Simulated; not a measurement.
# NbH2, PBEsol: a self-consistent calculation at fixed positions

Program: an electronic-structure code (development build), plane waves with its own PAW datasets. The cell is strained, with displaced atoms. It was generated, and needn't be a real material.

## Input

Lengths are in Å, energies in eV and positions fractional. Keys for the starting density, mixing and convergence are left out.

```yaml
crystal:
  lattice:
    - [0.001602, 2.212305, 2.210887]
    - [2.212136, 0.002015, 2.210474]
    - [2.215257, 2.215014, -0.001107]
  atoms:
    - { symbol: Nb, position: [0.057113, 0.003885, 0.027898] }
    - { symbol: H, position: [0.262219, 0.212082, 0.287506] }
    - { symbol: H, position: [0.788421, 0.768006, 0.690001] }
kpoints:
  mp_grid: { grid: [7, 7, 7], shift: [0.5, 0.5, 0.0] }
magnetization:
  spin_polarized: false
scf:
  occupations: { method: fermi_dirac }
  lower_state_search: "off"
hamiltonian:
  pseudopotentials: { kind: paw }
  xc: pbesol
basis:
  ecutwfc: 420
```

## Result

- Free energy: -4527.2418 eV per cell, -1509.0806 eV per atom (its zero depends on the PAW datasets)
- Energy extrapolated to zero smearing: -4527.2271 eV per cell
- Valence electrons: 15
- k-points at the start of the run: 172
- Spin: not polarised

Electrons near each atom are the smooth valence density's integral over a sphere (radii in Å: Nb 1.40, H 0.66). The spheres may overlap, only waves up to 11 Å⁻¹ are summed, and the values aren't ionic charges.

| Atom | Electrons |
|---|---|
| Nb 1 | 11.79 |
| H 2 | 0.80 |
| H 3 | 0.81 |

Long-wave Fourier components of the smooth valence density, as its integral over the cell times exp(-iG·r), in electrons:

| h k l | d, Å | Re | Im |
|---|---|---|---|
| 0 0 1 | 2.557 | 5.08 | -1.00 |
| 1 1 1 | 2.555 | 4.74 | -2.96 |
| 1 0 0 | 2.553 | 5.28 | -1.96 |
| 0 1 0 | 2.552 | 5.75 | -0.12 |
| 0 1 1 | 2.213 | 3.38 | -1.03 |
| 1 0 1 | 2.213 | 2.85 | -2.20 |
| 1 1 0 | 2.211 | 3.16 | -1.58 |
| 1 1 2 | 1.566 | 2.11 | -1.32 |
| 1 0 -1 | 1.565 | 2.57 | -0.51 |
| 0 1 -1 | 1.564 | 2.58 | 0.29 |
| 2 1 1 | 1.564 | 1.87 | -1.74 |
| 1 2 1 | 1.564 | 2.34 | -1.10 |
| 1 -1 0 | 1.563 | 2.54 | -0.81 |
| 0 1 2 | 1.335 | 1.21 | -0.36 |

This state isn't known to be the ground state.
